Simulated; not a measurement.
# Os4Fe4Se8, r2SCAN: a self-consistent calculation at fixed positions

Program: an electronic-structure code (development build), plane waves with its own PAW datasets. The cell is a known structure type with other elements put in, then strained and with its atoms displaced. It was generated, and needn't be a real material.

## Input

Lengths are in Å, energies in eV and positions fractional. Keys for the starting density, mixing and convergence are left out.

```yaml
crystal:
  lattice:
    - [5.538597, -0.004138, -0.000275]
    - [-0.004138, 5.546755, -0.002916]
    - [-0.000549, -0.005826, 11.080361]
  atoms:
    - { symbol: Os, position: [0.007359, 0.004388, 0.006062] }
    - { symbol: Os, position: [0.992102, 0.0167, 0.497965] }
    - { symbol: Os, position: [0.005231, 0.002418, 0.252952] }
    - { symbol: Os, position: [0.001847, 0.018028, 0.744588] }
    - { symbol: Fe, position: [0.011403, 0.498346, 0.001056] }
    - { symbol: Fe, position: [0.501224, 0.9839, 0.995127] }
    - { symbol: Fe, position: [0.990339, 0.507279, 0.506044] }
    - { symbol: Fe, position: [0.509353, 0.002151, 0.49909] }
    - { symbol: Se, position: [0.249242, 0.270305, 0.119666] }
    - { symbol: Se, position: [0.251607, 0.742012, 0.877091] }
    - { symbol: Se, position: [0.733242, 0.725884, 0.122774] }
    - { symbol: Se, position: [0.752335, 0.25846, 0.881929] }
    - { symbol: Se, position: [0.256911, 0.744336, 0.372499] }
    - { symbol: Se, position: [0.249538, 0.258053, 0.620437] }
    - { symbol: Se, position: [0.743328, 0.24753, 0.373586] }
    - { symbol: Se, position: [0.748822, 0.750824, 0.627444] }
kpoints:
  mp_grid: { grid: [3, 3, 2], shift: [0.5, 0.0, 0.0] }
magnetization:
  spin_polarized: false
scf:
  occupations: { method: cold, width: 0.0246 }
  lower_state_search: "off"
hamiltonian:
  pseudopotentials: { kind: paw }
  xc: r2scan
basis:
  ecutwfc: 500
```

## Result

- Free energy: -107353.7472 eV per cell, -6709.6092 eV per atom (its zero depends on the PAW datasets)
- Energy extrapolated to zero smearing: -107353.7475 eV per cell
- Valence electrons: 256
- k-points at the start of the run: 10
- Spin: not polarised

Electrons near each atom are the smooth valence density's integral over a sphere (radii in Å: Os 1.40, Fe 1.40, Se 1.40). The spheres may overlap, only waves up to 11 Å⁻¹ are summed, and the values aren't ionic charges.

| Atom | Electrons |
|---|---|
| Os 1 | 15.10 |
| Os 2 | 15.18 |
| Os 3 | 14.94 |
| Os 4 | 14.98 |
| Fe 5 | 15.98 |
| Fe 6 | 15.77 |
| Fe 7 | 15.78 |
| Fe 8 | 15.80 |
| Se 9 | 15.37 |
| Se 10 | 15.29 |
| Se 11 | 15.16 |
| Se 12 | 15.31 |
| Se 13 | 15.23 |
| Se 14 | 15.41 |
| Se 15 | 15.41 |
| Se 16 | 15.31 |

Long-wave Fourier components of the smooth valence density, as its integral over the cell times exp(-iG·r), in electrons:

| h k l | d, Å | Re | Im |
|---|---|---|---|
| 0 0 1 | 11.080 | 0.45 | -0.44 |
| 0 1 0 | 5.547 | 47.0 | -1.75 |
| 0 0 2 | 5.540 | 59.8 | -1.33 |
| 1 0 0 | 5.539 | 50.8 | 0.17 |
| 0 1 -1 | 4.962 | -4.49 | 1.26 |
| 0 1 1 | 4.958 | -3.20 | 2.45 |
| 1 0 -1 | 4.954 | -0.40 | -4.60 |
| 1 0 1 | 4.954 | -1.15 | -2.17 |
| 1 -1 0 | 3.922 | -6.81 | 7.05 |
| 0 1 -2 | 3.922 | -0.20 | -4.67 |
| 0 1 2 | 3.918 | -0.48 | 2.72 |
| 1 0 -2 | 3.917 | -0.08 | 3.36 |
| 1 0 2 | 3.917 | -0.05 | -2.16 |
| 1 1 0 | 3.916 | -6.33 | -3.92 |

This state isn't known to be the ground state.
